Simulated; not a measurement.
# LuO6RuBa2, a composed functional: a self-consistent calculation at fixed positions

Program: an electronic-structure code (development build), plane waves with its own PAW datasets. The cell is strained, with displaced atoms. It was generated, and needn't be a real material.

## Input

Lengths are in Å, energies in eV and positions fractional. Keys for the starting density, mixing and convergence are left out.

```yaml
crystal:
  lattice:
    - [0.024877, 4.19523, 4.138878]
    - [4.088916, 0.095701, 4.068054]
    - [4.142922, 4.178412, 0.041695]
  atoms:
    - { symbol: Lu, position: [0.005312, 0.994341, 0.997153] }
    - { symbol: O, position: [0.73467, 0.25993, 0.265803] }
    - { symbol: O, position: [0.270401, 0.730313, 0.262018] }
    - { symbol: O, position: [0.253689, 0.727947, 0.748093] }
    - { symbol: O, position: [0.736586, 0.261569, 0.729676] }
    - { symbol: O, position: [0.272951, 0.266381, 0.721049] }
    - { symbol: O, position: [0.749099, 0.73214, 0.25038] }
    - { symbol: Ru, position: [0.499304, 0.494195, 0.500572] }
    - { symbol: Ba, position: [0.257045, 0.257881, 0.240478] }
    - { symbol: Ba, position: [0.759585, 0.74878, 0.744195] }
kpoints:
  mp_grid: { grid: [4, 4, 4], shift: [0.0, 0.5, 0.0] }
magnetization:
  spin_polarized: false
scf:
  occupations: { method: fermi_dirac, width: 0.0352 }
  lower_state_search: "off"
hamiltonian:
  pseudopotentials: { kind: paw }
  xc: { exchange: b88, correlation: none }
basis:
  ecutwfc: 420
```

## Result

- Free energy: -35638.3734 eV per cell, -3563.8373 eV per atom (its zero depends on the PAW datasets)
- Energy extrapolated to zero smearing: -35638.3542 eV per cell
- Valence electrons: 97
- k-points at the start of the run: 32
- Spin: not polarised

Electrons near each atom are the smooth valence density's integral over a sphere (radii in Å: Lu 1.40, O 0.95, Ru 1.40, Ba 1.40). The spheres may overlap, only waves up to 11 Å⁻¹ are summed, and the values aren't ionic charges.

| Atom | Electrons |
|---|---|
| Lu 1 | 23.34 |
| O 2 | 5.73 |
| O 3 | 5.73 |
| O 4 | 5.73 |
| O 5 | 5.72 |
| O 6 | 5.77 |
| O 7 | 5.73 |
| Ru 8 | 16.09 |
| Ba 9 | 7.40 |
| Ba 10 | 7.40 |

Long-wave Fourier components of the smooth valence density, as its integral over the cell times exp(-iG·r), in electrons:

| h k l | d, Å | Re | Im |
|---|---|---|---|
| 1 1 1 | 4.805 | 5.28 | -0.10 |
| 1 0 0 | 4.768 | 5.87 | -0.68 |
| 0 0 1 | 4.741 | 5.83 | 0.30 |
| 0 1 0 | 4.659 | 4.72 | 0.26 |
| 1 0 1 | 4.137 | 31.6 | -0.16 |
| 0 1 1 | 4.103 | 31.3 | 2.74 |
| 1 1 0 | 4.081 | 31.5 | 2.79 |
| 2 1 1 | 2.946 | 24.2 | 0.57 |
| 1 1 2 | 2.942 | 24.2 | 1.76 |
| 1 0 -1 | 2.905 | 23.9 | -1.19 |
| 1 -1 0 | 2.885 | 23.7 | -1.88 |
| 1 2 1 | 2.883 | 23.7 | 0.93 |
| 0 1 -1 | 2.866 | 23.6 | 1.69 |
| 2 1 2 | 2.521 | 8.71 | -0.19 |

This state isn't known to be the ground state.
